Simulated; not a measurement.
# Na3F3O3Li, a composed functional: a self-consistent calculation at fixed positions

Program: an electronic-structure code (development build), plane waves with its own PAW datasets. The cell is a known structure type with other elements put in, then strained and with its atoms displaced. It was generated, and needn't be a real material.

## Input

Lengths are in Å, energies in eV and positions fractional. Keys for the starting density, mixing and convergence are left out.

```yaml
crystal:
  lattice:
    - [0.038885, -3.217341, 4.611693]
    - [2.715305, -1.745139, -4.60583]
    - [5.923894, 0.001726, 0.050297]
  atoms:
    - { symbol: Na, position: [0.238653, 0.469625, 0.31261] }
    - { symbol: F, position: [0.818641, 0.94807, 0.697707] }
    - { symbol: F, position: [0.351259, 0.174379, 0.693307] }
    - { symbol: F, position: [0.12792, 0.475677, 0.694982] }
    - { symbol: O, position: [0.26098, 0.162877, 0.152662] }
    - { symbol: O, position: [0.696182, 0.945233, 0.1518] }
    - { symbol: O, position: [0.897183, 0.587605, 0.159372] }
    - { symbol: Li, position: [0.001281, 0.999204, 0.997273] }
    - { symbol: Na, position: [0.736691, 0.469344, 0.789725] }
    - { symbol: Na, position: [0.513604, 0.019077, 0.468855] }
kpoints:
  mp_grid: { grid: [4, 5, 4], shift: [0.5, 0.5, 0.5] }
magnetization:
  spin_polarized: false
scf:
  occupations: { method: fermi_dirac, width: 0.0655 }
  lower_state_search: "off"
hamiltonian:
  pseudopotentials: { kind: paw }
  xc: { exchange: { slater: 0.32, rpbe: 0.68 }, correlation: lyp }
basis:
  ecutwfc: 420
```

## Result

- Free energy: -8733.1129 eV per cell, -873.3113 eV per atom (its zero depends on the PAW datasets)
- Energy extrapolated to zero smearing: -8732.9401 eV per cell
- Valence electrons: 69
- k-points at the start of the run: 40
- Spin: not polarised

Electrons near each atom are the smooth valence density's integral over a sphere (radii in Å: Na 1.40, F 0.96, O 0.95, Li 1.40). The spheres may overlap, only waves up to 11 Å⁻¹ are summed, and the values aren't ionic charges.

| Atom | Electrons |
|---|---|
| Na 1 | 8.36 |
| F 2 | 6.57 |
| F 3 | 6.58 |
| F 4 | 6.58 |
| O 5 | 5.25 |
| O 6 | 5.26 |
| O 7 | 5.26 |
| Li 8 | 4.70 |
| Na 9 | 8.35 |
| Na 10 | 8.42 |

Long-wave Fourier components of the smooth valence density, as its integral over the cell times exp(-iG·r), in electrons:

| h k l | d, Å | Re | Im |
|---|---|---|---|
| 0 0 1 | 4.932 | -3.80 | 3.96 |
| 0 1 1 | 4.656 | 1.38 | 0.94 |
| 1 0 0 | 4.638 | 0.01 | -0.43 |
| 1 -1 0 | 4.622 | 0.70 | 1.17 |
| 1 0 1 | 4.103 | 1.16 | 8.67 |
| 0 1 0 | 4.080 | 0.73 | -8.14 |
| 1 -1 -1 | 4.046 | 1.42 | -8.21 |
| 0 1 2 | 2.956 | 15.0 | -5.10 |
| 1 -1 1 | 2.952 | 15.3 | -4.99 |
| 1 0 -1 | 2.939 | 15.3 | 4.61 |
| 1 1 1 | 2.838 | 10.4 | -2.97 |
| 1 -2 -1 | 2.812 | 9.56 | -1.85 |
| 2 -1 0 | 2.811 | 9.66 | 1.64 |
| 1 0 2 | 2.544 | -5.57 | -4.38 |

This state isn't known to be the ground state.
